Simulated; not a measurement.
# P12Sn4, PBE: a self-consistent calculation at fixed positions

Program: an electronic-structure code (development build), plane waves with its own PAW datasets. The cell is a slab in vacuum. It was generated, and needn't be a real material.

## Input

Lengths are in Å, energies in eV and positions fractional. Keys for the starting density, mixing and convergence are left out.

```yaml
crystal:
  lattice:
    - [5.196926, 0.0, 0.0]
    - [-0.441649, 5.378879, 0.0]
    - [0.0, 0.0, 20.688866]
  atoms:
    - { symbol: P, position: [0.135756, 0.848541, 0.189648] }
    - { symbol: P, position: [0.045841, 0.944916, 0.45495] }
    - { symbol: P, position: [0.172392, 0.268316, 0.07563] }
    - { symbol: P, position: [0.087748, 0.341324, 0.334695] }
    - { symbol: P, position: [0.70797, 0.79393, 0.079296] }
    - { symbol: P, position: [0.637271, 0.905926, 0.333247] }
    - { symbol: P, position: [0.786724, 0.224227, 0.062573] }
    - { symbol: P, position: [0.682718, 0.297295, 0.323347] }
    - { symbol: P, position: [0.20687, 0.263606, 0.17768] }
    - { symbol: P, position: [0.098023, 0.330445, 0.432831] }
    - { symbol: P, position: [0.726578, 0.808599, 0.180031] }
    - { symbol: P, position: [0.642995, 0.895005, 0.439959] }
    - { symbol: Sn, position: [0.67165, 0.316935, 0.19032] }
    - { symbol: Sn, position: [0.588638, 0.386208, 0.453693] }
    - { symbol: Sn, position: [0.242168, 0.773525, 0.061086] }
    - { symbol: Sn, position: [0.128534, 0.837208, 0.319627] }
kpoints:
  mp_grid: { grid: [4, 4, 1], shift: [0.0, 0.0, 0.0] }
magnetization:
  spin_polarized: false
scf:
  occupations: { method: fermi_dirac }
  lower_state_search: "off"
hamiltonian:
  pseudopotentials: { kind: paw }
  xc: pbe
basis:
  ecutwfc: 420
```

## Result

- Free energy: -33161.7924 eV per cell, -2072.6120 eV per atom (its zero depends on the PAW datasets)
- Energy extrapolated to zero smearing: -33161.7144 eV per cell
- Valence electrons: 116
- k-points at the start of the run: 10
- Spin: not polarised

Electrons near each atom are the smooth valence density's integral over a sphere (radii in Å: P 1.39, Sn 1.40). The spheres may overlap, only waves up to 11 Å⁻¹ are summed, and the values aren't ionic charges.

| Atom | Electrons |
|---|---|
| P 1 | 4.79 |
| P 2 | 4.80 |
| P 3 | 5.03 |
| P 4 | 5.04 |
| P 5 | 4.85 |
| P 6 | 4.88 |
| P 7 | 4.75 |
| P 8 | 4.92 |
| P 9 | 4.89 |
| P 10 | 5.06 |
| P 11 | 4.95 |
| P 12 | 4.82 |
| Sn 13 | 12.35 |
| Sn 14 | 12.25 |
| Sn 15 | 12.30 |
| Sn 16 | 12.29 |

Long-wave Fourier components of the smooth valence density, as its integral over the cell times exp(-iG·r), in electrons:

| h k l | d, Å | Re | Im |
|---|---|---|---|
| 0 0 1 | 20.689 | -2.82 | -72.2 |
| 0 0 2 | 10.344 | 4.74 | -1.26 |
| 0 0 3 | 6.896 | -4.80 | -30.7 |
| 0 1 0 | 5.379 | 3.11 | -2.08 |
| 0 1 1 | 5.206 | 1.71 | 5.00 |
| 0 1 -1 | 5.206 | 5.02 | 12.4 |
| 1 0 0 | 5.179 | 1.14 | 1.42 |
| 0 0 4 | 5.172 | -3.49 | 0.32 |
| 1 0 1 | 5.024 | 5.19 | -11.3 |
| 1 0 -1 | 5.024 | 1.26 | -4.75 |
| 0 1 2 | 4.772 | -3.50 | 2.74 |
| 0 1 -2 | 4.772 | -4.18 | 0.33 |
| 1 0 2 | 4.631 | -5.72 | -0.64 |
| 1 0 -2 | 4.631 | -5.49 | -6.12 |

This state isn't known to be the ground state.
